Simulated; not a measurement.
# NaBr6YK2, revPBE: a self-consistent calculation at fixed positions

Program: an electronic-structure code (development build), plane waves with its own PAW datasets. The cell is a known structure type with other elements put in, at an estimated volume. It was generated, and needn't be a real material.

## Input

Lengths are in Å, energies in eV and positions fractional. Keys for the starting density, mixing and convergence are left out.

```yaml
crystal:
  lattice:
    - [0.0, 5.615572, 5.615572]
    - [5.615572, 0.0, 5.615572]
    - [5.615572, 5.615572, 0.0]
  atoms:
    - { symbol: Na, position: [0.5, 0.5, 0.5] }
    - { symbol: Br, position: [0.7554, 0.2446, 0.2446] }
    - { symbol: Br, position: [0.2446, 0.7554, 0.2446] }
    - { symbol: Br, position: [0.2446, 0.7554, 0.7554] }
    - { symbol: Br, position: [0.7554, 0.2446, 0.7554] }
    - { symbol: Br, position: [0.2446, 0.2446, 0.7554] }
    - { symbol: Br, position: [0.7554, 0.7554, 0.2446] }
    - { symbol: "Y", position: [0.0, 0.0, 0.0] }
    - { symbol: K, position: [0.25, 0.25, 0.25] }
    - { symbol: K, position: [0.75, 0.75, 0.75] }
kpoints:
  mp_grid: { grid: [3, 3, 3], shift: [0.0, 0.0, 0.0] }
magnetization:
  spin_polarized: false
scf:
  occupations: { method: fermi_dirac }
  lower_state_search: "off"
hamiltonian:
  pseudopotentials: { kind: paw }
  xc: revpbe
basis:
  ecutwfc: 420
```

## Result

- Free energy: -25167.4245 eV per cell, -2516.7425 eV per atom (its zero depends on the PAW datasets)
- Energy extrapolated to zero smearing: -25167.4245 eV per cell
- Valence electrons: 80
- k-points at the start of the run: 4
- Spin: not polarised

Electrons near each atom are the smooth valence density's integral over a sphere (radii in Å: Na 1.40, Br 1.40, Y 1.40, K 1.40). The spheres may overlap, only waves up to 11 Å⁻¹ are summed, and the values aren't ionic charges.

| Atom | Electrons |
|---|---|
| Na 1 | 8.27 |
| Br 2 | 6.15 |
| Br 3 | 6.15 |
| Br 4 | 6.15 |
| Br 5 | 6.15 |
| Br 6 | 6.15 |
| Br 7 | 6.15 |
| Y 8 | 8.85 |
| K 9 | 7.76 |
| K 10 | 7.76 |

Long-wave Fourier components of the smooth valence density, as its integral over the cell times exp(-iG·r), in electrons:

| h k l | d, Å | Re | Im |
|---|---|---|---|
| 0 0 1 | 6.484 | 1.96 | 0.00 |
| 0 1 0 | 6.484 | 1.96 | 0.00 |
| 1 0 0 | 6.484 | 1.96 | 0.00 |
| 1 1 1 | 6.484 | 1.96 | 0.00 |
| 0 1 1 | 5.616 | 13.1 | 0.00 |
| 1 0 1 | 5.616 | 13.1 | 0.00 |
| 1 1 0 | 5.616 | 13.1 | 0.00 |
| 0 1 -1 | 3.971 | 17.7 | 0.00 |
| 1 0 -1 | 3.971 | 17.7 | 0.00 |
| 1 1 2 | 3.971 | 17.7 | 0.00 |
| 1 2 1 | 3.971 | 17.7 | 0.00 |
| 1 -1 0 | 3.971 | 17.7 | 0.00 |
| 2 1 1 | 3.971 | 17.7 | 0.00 |
| 0 1 2 | 3.386 | -1.30 | 0.00 |

This state isn't known to be the ground state.
